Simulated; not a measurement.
# Bi2V2Sr2, a composed functional: a self-consistent calculation at fixed positions

Program: an electronic-structure code (development build), plane waves with its own PAW datasets. The cell is a known structure type with other elements put in, at an estimated volume. It was generated, and needn't be a real material.

## Input

Lengths are in Å, energies in eV and positions fractional. Keys for the starting density, mixing and convergence are left out.

```yaml
crystal:
  lattice:
    - [2.342915, 4.058048, 0.0]
    - [-2.342915, 4.058048, 0.0]
    - [0.0, 0.0, 8.862415]
  atoms:
    - { symbol: Bi, position: [0.3333, 0.3334, 0.75] }
    - { symbol: Bi, position: [0.6666, 0.6667, 0.25] }
    - { symbol: V, position: [0.0, 0.0, 0.0], spin: 2.0 }
    - { symbol: V, position: [0.0, 0.0, 0.5], spin: 2.0 }
    - { symbol: Sr, position: [0.3333, 0.3334, 0.25] }
    - { symbol: Sr, position: [0.6666, 0.6667, 0.75] }
kpoints:
  mp_grid: { grid: [3, 3, 1], shift: [0, 0, 0] }
magnetization:
  spin_polarized: true
scf:
  occupations: { method: fermi_dirac, width: 0.0713 }
hamiltonian:
  pseudopotentials: { kind: paw }
  xc:
    exchange: pbe
    correlation: pbe
    exx: { coeff: 0.148, omega: 0.263 }
basis:
  ecutwfc: 420
```

## Result

The hybrid ran on the mesh above. Its free energy and density were then corrected to a 5×5×2 mesh, by adding the change that a PBE run showed between the two meshes.

- Free energy: -37706.2228 eV per cell, -6284.3705 eV per atom (its zero depends on the PAW datasets)
- Valence electrons: 76
- k-points at the start of the run: 4
- Spin: collinear
- Total spin moment of the cell: about 7.6 μB

Electrons near each atom are the smooth valence density's integral over a sphere (radii in Å: Bi 1.40, V 1.40, Sr 1.40). The spheres may overlap, only waves up to 11 Å⁻¹ are summed, and the values aren't ionic charges. The spin moments are the program's own, from other spheres that don't overlap.

| Atom | Electrons | Spin moment, μB |
|---|---|---|
| Bi 1 | 13.18 | -0.08 |
| Bi 2 | 13.18 | -0.08 |
| V 3 | 11.67 | 3.37 |
| V 4 | 11.67 | 3.37 |
| Sr 5 | 8.40 | 0.01 |
| Sr 6 | 8.40 | 0.01 |

Long-wave Fourier components of the smooth valence density, as its integral over the cell times exp(-iG·r), in electrons:

| h k l | d, Å | Re | Im |
|---|---|---|---|
| 0 0 2 | 4.431 | -14.8 | 0.00 |
| 1 1 0 | 4.058 | 3.36 | 0.00 |
| 0 1 0 | 4.058 | 3.39 | 0.01 |
| 1 0 0 | 4.058 | 3.39 | -0.01 |
| 1 1 1 | 3.690 | -6.78 | 0.00 |
| 1 1 -1 | 3.690 | 6.78 | 0.00 |
| 0 1 1 | 3.690 | 6.85 | 0.00 |
| 0 1 -1 | 3.690 | -6.85 | 0.00 |
| 1 0 1 | 3.690 | 6.85 | 0.00 |
| 1 0 -1 | 3.690 | -6.85 | 0.00 |
| 1 1 2 | 2.993 | 29.1 | 0.00 |
| 1 1 -2 | 2.993 | 29.1 | 0.00 |
| 0 1 2 | 2.993 | 29.2 | 0.00 |
| 0 1 -2 | 2.993 | 29.2 | 0.00 |

This state isn't known to be the ground state.
